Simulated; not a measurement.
# O4Zr2, a composed functional: a self-consistent calculation at fixed positions

Program: an electronic-structure code (development build), plane waves with its own PAW datasets. The cell is strained, with displaced atoms. It was generated, and needn't be a real material.

## Input

Lengths are in Å, energies in eV and positions fractional. Keys for the starting density, mixing and convergence are left out.

```yaml
crystal:
  lattice:
    - [3.5579406, -0.01600649, 0.00469073]
    - [-0.01600649, 3.69994078, 0.03683752]
    - [0.00676754, 0.05314729, 5.18877227]
  atoms:
    - { symbol: O, position: [0.99888265, 0.51393936, 0.03680626] }
    - { symbol: O, position: [0.00760614, 0.51672802, 0.56707234] }
    - { symbol: O, position: [0.51663251, 0.00721106, 0.45646877] }
    - { symbol: O, position: [0.51296009, 0.00016821, 0.94950945] }
    - { symbol: Zr, position: [0.01095224, 0.99749396, 0.99911009] }
    - { symbol: Zr, position: [0.50741616, 0.50816711, 0.48345345] }
kpoints:
  mp_grid: { grid: [5, 5, 4], shift: [0.5, 0.5, 0.0] }
magnetization:
  spin_polarized: false
scf:
  occupations: { method: fermi_dirac }
  lower_state_search: "off"
hamiltonian:
  pseudopotentials: { kind: paw }
  xc: { exchange: { pbe: 0.71, rpbe: 0.29 }, correlation: pbesol }
basis:
  ecutwfc: 420
```

## Result

- Free energy: -10665.5849 eV per cell, -1777.5975 eV per atom (its zero depends on the PAW datasets)
- Energy extrapolated to zero smearing: -10665.5849 eV per cell
- Valence electrons: 48
- k-points at the start of the run: 51
- Spin: not polarised

Electrons near each atom are the smooth valence density's integral over a sphere (radii in Å: O 0.95, Zr 1.40). The spheres may overlap, only waves up to 11 Å⁻¹ are summed, and the values aren't ionic charges.

| Atom | Electrons |
|---|---|
| O 1 | 5.96 |
| O 2 | 5.99 |
| O 3 | 5.96 |
| O 4 | 6.05 |
| Zr 5 | 11.84 |
| Zr 6 | 11.63 |

Long-wave Fourier components of the smooth valence density, as its integral over the cell times exp(-iG·r), in electrons:

| h k l | d, Å | Re | Im |
|---|---|---|---|
| 0 0 1 | 5.188 | 0.34 | 0.34 |
| 0 1 0 | 3.699 | 0.08 | 1.23 |
| 1 0 0 | 3.558 | 0.02 | 0.57 |
| 0 1 1 | 3.041 | 11.5 | -0.02 |
| 0 1 -1 | 2.984 | 11.6 | -0.09 |
| 1 0 1 | 2.938 | 12.0 | 0.70 |
| 1 0 -1 | 2.930 | 11.7 | -1.78 |
| 0 0 2 | 2.594 | 23.6 | 0.80 |
| 1 -1 0 | 2.576 | -6.66 | -0.44 |
| 1 1 0 | 2.553 | -6.58 | 1.17 |
| 1 -1 -1 | 2.318 | -0.12 | 0.78 |
| 1 1 1 | 2.305 | -0.34 | -1.49 |
| 1 -1 1 | 2.296 | -0.18 | -1.67 |
| 1 1 -1 | 2.276 | -0.05 | 0.93 |

This state isn't known to be the ground state.
